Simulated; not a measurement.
# P4, PBE: a self-consistent calculation at fixed positions

Program: an electronic-structure code (development build), plane waves with its own PAW datasets. The cell is strained, with displaced atoms. It was generated, and needn't be a real material.

## Input

Lengths are in Å, energies in eV and positions fractional. Keys for the starting density, mixing and convergence are left out.

```yaml
crystal:
  lattice:
    - [-3.439664, -0.140481, 0.009463]
    - [-0.185894, -4.453162, -0.068443]
    - [1.704822, 0.152278, 5.273496]
  atoms:
    - { symbol: P, position: [0.070884, 0.923679, 0.201729] }
    - { symbol: P, position: [0.600944, 0.586478, 0.15967] }
    - { symbol: P, position: [0.889161, 0.159479, 0.785789] }
    - { symbol: P, position: [0.445292, 0.418255, 0.836279] }
kpoints:
  mp_grid: { grid: [6, 4, 4], shift: [0.5, 0.5, 0.5] }
magnetization:
  spin_polarized: false
scf:
  occupations: { method: fermi_dirac, width: 0.0849 }
  lower_state_search: "off"
hamiltonian:
  pseudopotentials: { kind: paw }
  xc: pbe
basis:
  ecutwfc: 420
```

## Result

- Free energy: -3020.1006 eV per cell, -755.0252 eV per atom (its zero depends on the PAW datasets)
- Energy extrapolated to zero smearing: -3020.0896 eV per cell
- Valence electrons: 20
- k-points at the start of the run: 48
- Spin: not polarised

Electrons near each atom are the smooth valence density's integral over a sphere (radii in Å: P 1.39). The spheres may overlap, only waves up to 11 Å⁻¹ are summed, and the values aren't ionic charges.

| Atom | Electrons |
|---|---|
| P 1 | 4.46 |
| P 2 | 5.14 |
| P 3 | 4.91 |
| P 4 | 5.60 |

Long-wave Fourier components of the smooth valence density, as its integral over the cell times exp(-iG·r), in electrons:

| h k l | d, Å | Re | Im |
|---|---|---|---|
| 0 0 1 | 5.276 | 5.51 | 0.14 |
| 0 1 0 | 4.440 | -0.98 | -1.10 |
| 0 1 -1 | 3.451 | -5.93 | 0.69 |
| 0 1 1 | 3.346 | 3.32 | -0.80 |
| 1 0 0 | 3.270 | -0.23 | 1.03 |
| 1 0 -1 | 3.256 | -0.55 | 0.87 |
| 1 1 -1 | 2.743 | 3.22 | -0.62 |
| 1 1 0 | 2.724 | 4.34 | -0.60 |
| 0 0 2 | 2.638 | -3.11 | -0.11 |
| 1 -1 0 | 2.550 | 2.87 | -0.09 |
| 1 -1 -1 | 2.522 | 3.20 | 0.56 |
| 1 0 1 | 2.465 | -0.85 | -0.07 |
| 1 0 -2 | 2.447 | -0.93 | -0.04 |
| 0 1 -2 | 2.300 | -1.66 | 0.55 |

This state isn't known to be the ground state.
